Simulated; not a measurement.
# AuDyPb, PBE: a self-consistent calculation at fixed positions

Program: an electronic-structure code (development build), plane waves with its own PAW datasets. The cell is a crystal's, with a point defect. It was generated, and needn't be a real material.

## Input

Lengths are in Å, energies in eV and positions fractional. Keys for the starting density, mixing and convergence are left out.

```yaml
crystal:
  lattice:
    - [0.095008, 3.469806, 3.557972]
    - [3.466923, 0.075926, 3.577055]
    - [3.380796, 3.402762, 0.162053]
  atoms:
    - { symbol: Au, position: [0.04213, 0.933837, 0.998346], spin: 0.0 }
    - { symbol: Dy, position: [0.458842, 0.559439, 0.484382], spin: 5.0 }
    - { symbol: Pb, position: [0.220374, 0.229915, 0.287093], spin: 0.0 }
kpoints:
  mp_grid: { grid: [5, 5, 5], shift: [0.5, 0.0, 0.5] }
magnetization:
  spin_polarized: true
scf:
  occupations: { method: fermi_dirac }
hamiltonian:
  pseudopotentials: { kind: paw }
  xc: pbe
basis:
  ecutwfc: 420
```

## Result

- Free energy: -35661.5414 eV per cell, -11887.1805 eV per atom (its zero depends on the PAW datasets)
- Energy extrapolated to zero smearing: -35661.4540 eV per cell
- Valence electrons: 53
- k-points at the start of the run: 63
- Spin: collinear
- Total spin moment of the cell: about 4.8 μB

Electrons near each atom are the smooth valence density's integral over a sphere (radii in Å: Au 1.40, Dy 1.40, Pb 1.40). The spheres may overlap, only waves up to 11 Å⁻¹ are summed, and the values aren't ionic charges. The spin moments are the program's own, from other spheres that don't overlap.

| Atom | Electrons | Spin moment, μB |
|---|---|---|
| Au 1 | 17.86 | 0.00 |
| Dy 2 | 17.89 | 4.61 |
| Pb 3 | 12.36 | 0.01 |

Long-wave Fourier components of the smooth valence density, as the integral over the cell of the density times exp(-iG·r), in electrons:

| h k l | d, Å | Re | Im |
|---|---|---|---|
| 1 1 1 | 4.074 | -1.51 | 12.3 |
| 0 1 0 | 3.958 | 0.51 | 1.78 |
| 1 0 0 | 3.928 | 1.17 | -16.8 |
| 0 0 1 | 3.828 | -2.67 | -10.3 |
| 1 1 0 | 3.481 | 18.5 | -2.27 |
| 1 0 1 | 3.396 | 16.8 | 1.88 |
| 0 1 1 | 3.373 | 16.4 | 2.49 |
| 1 2 1 | 2.489 | 23.9 | 2.39 |
| 2 1 1 | 2.483 | 25.8 | 3.17 |
| 1 1 2 | 2.394 | 25.1 | 1.61 |
| 1 -1 0 | 2.392 | 21.1 | 0.72 |
| 0 1 -1 | 2.382 | 22.9 | 0.81 |
| 1 0 -1 | 2.361 | 23.9 | 1.42 |
| 2 2 1 | 2.145 | -0.04 | -0.70 |

This state isn't known to be the ground state. An open f shell has many self-consistent states, and a run often ends in a higher one.
